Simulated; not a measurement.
# Li4Be2Ga2O8, a composed functional: a self-consistent calculation at fixed positions

Program: an electronic-structure code (development build), plane waves with its own PAW datasets. The cell is a known structure type with other elements put in, then strained and with its atoms displaced. It was generated, and needn't be a real material.

## Input

Lengths are in Å, energies in eV and positions fractional. Keys for the starting density, mixing and convergence are left out.

```yaml
crystal:
  lattice:
    - [4.55973, 0.004095, -0.019057]
    - [0.004331, 4.857048, -0.07953]
    - [-0.059364, -0.098518, 6.098222]
  atoms:
    - { symbol: Li, position: [0.00697, 0.149495, 0.554854] }
    - { symbol: Li, position: [0.499706, 0.831993, 0.059044] }
    - { symbol: Li, position: [0.504066, 0.320119, 0.739911] }
    - { symbol: Li, position: [0.99662, 0.667066, 0.239955] }
    - { symbol: Be, position: [0.509747, 0.320169, 0.244715] }
    - { symbol: Be, position: [0.033843, 0.671831, 0.73994] }
    - { symbol: Ga, position: [0.99119, 0.17623, 0.006019] }
    - { symbol: Ga, position: [0.507647, 0.829976, 0.508987] }
    - { symbol: O, position: [0.364302, 0.15352, 0.059206] }
    - { symbol: O, position: [0.848211, 0.838557, 0.562737] }
    - { symbol: O, position: [0.410619, 0.154476, 0.453165] }
    - { symbol: O, position: [0.936124, 0.855482, 0.958042] }
    - { symbol: O, position: [0.426662, 0.65562, 0.242189] }
    - { symbol: O, position: [0.923606, 0.357485, 0.731684] }
    - { symbol: O, position: [0.826111, 0.338005, 0.20524] }
    - { symbol: O, position: [0.351749, 0.667548, 0.71152] }
kpoints:
  mp_grid: { grid: [4, 4, 3], shift: [0.5, 0.5, 0.5] }
magnetization:
  spin_polarized: false
scf:
  occupations: { method: fermi_dirac }
  lower_state_search: "off"
hamiltonian:
  pseudopotentials: { kind: paw }
  xc: { exchange: { slater: 0.48, b88: 0.52 }, correlation: pbesol }
basis:
  ecutwfc: 420
```

## Result

- Free energy: -12953.5325 eV per cell, -809.5958 eV per atom (its zero depends on the PAW datasets)
- Energy extrapolated to zero smearing: -12953.3443 eV per cell
- Valence electrons: 90
- k-points at the start of the run: 24
- Spin: not polarised

Electrons near each atom are the smooth valence density's integral over a sphere (radii in Å: Li 1.40, Be 1.31, Ga 1.40, O 0.95). The spheres may overlap, only waves up to 11 Å⁻¹ are summed, and the values aren't ionic charges.

| Atom | Electrons |
|---|---|
| Li 1 | 5.83 |
| Li 2 | 5.87 |
| Li 3 | 3.83 |
| Li 4 | 3.84 |
| Be 5 | 5.75 |
| Be 6 | 5.47 |
| Ga 7 | 15.20 |
| Ga 8 | 15.47 |
| O 9 | 5.85 |
| O 10 | 5.96 |
| O 11 | 5.84 |
| O 12 | 5.88 |
| O 13 | 5.80 |
| O 14 | 5.79 |
| O 15 | 5.94 |
| O 16 | 5.90 |

Long-wave Fourier components of the smooth valence density, as its integral over the cell times exp(-iG·r), in electrons:

| h k l | d, Å | Re | Im |
|---|---|---|---|
| 0 0 1 | 6.096 | -0.14 | 0.14 |
| 0 1 0 | 4.855 | 9.79 | 0.15 |
| 1 0 0 | 4.559 | -0.85 | 1.07 |
| 0 1 -1 | 3.859 | 3.17 | -15.8 |
| 0 1 1 | 3.739 | -3.02 | -15.6 |
| 1 0 -1 | 3.675 | 19.7 | -7.47 |
| 1 0 1 | 3.627 | 18.8 | 5.69 |
| 1 1 0 | 3.326 | 0.59 | -15.3 |
| 1 -1 0 | 3.321 | -1.02 | 14.5 |
| 0 0 2 | 3.048 | 13.5 | -12.5 |
| 1 1 -1 | 2.960 | 12.6 | -3.23 |
| 1 -1 1 | 2.931 | 1.87 | -0.53 |
| 1 -1 -1 | 2.902 | 9.76 | -4.21 |
| 1 1 1 | 2.881 | 6.31 | -0.15 |

This state isn't known to be the ground state.
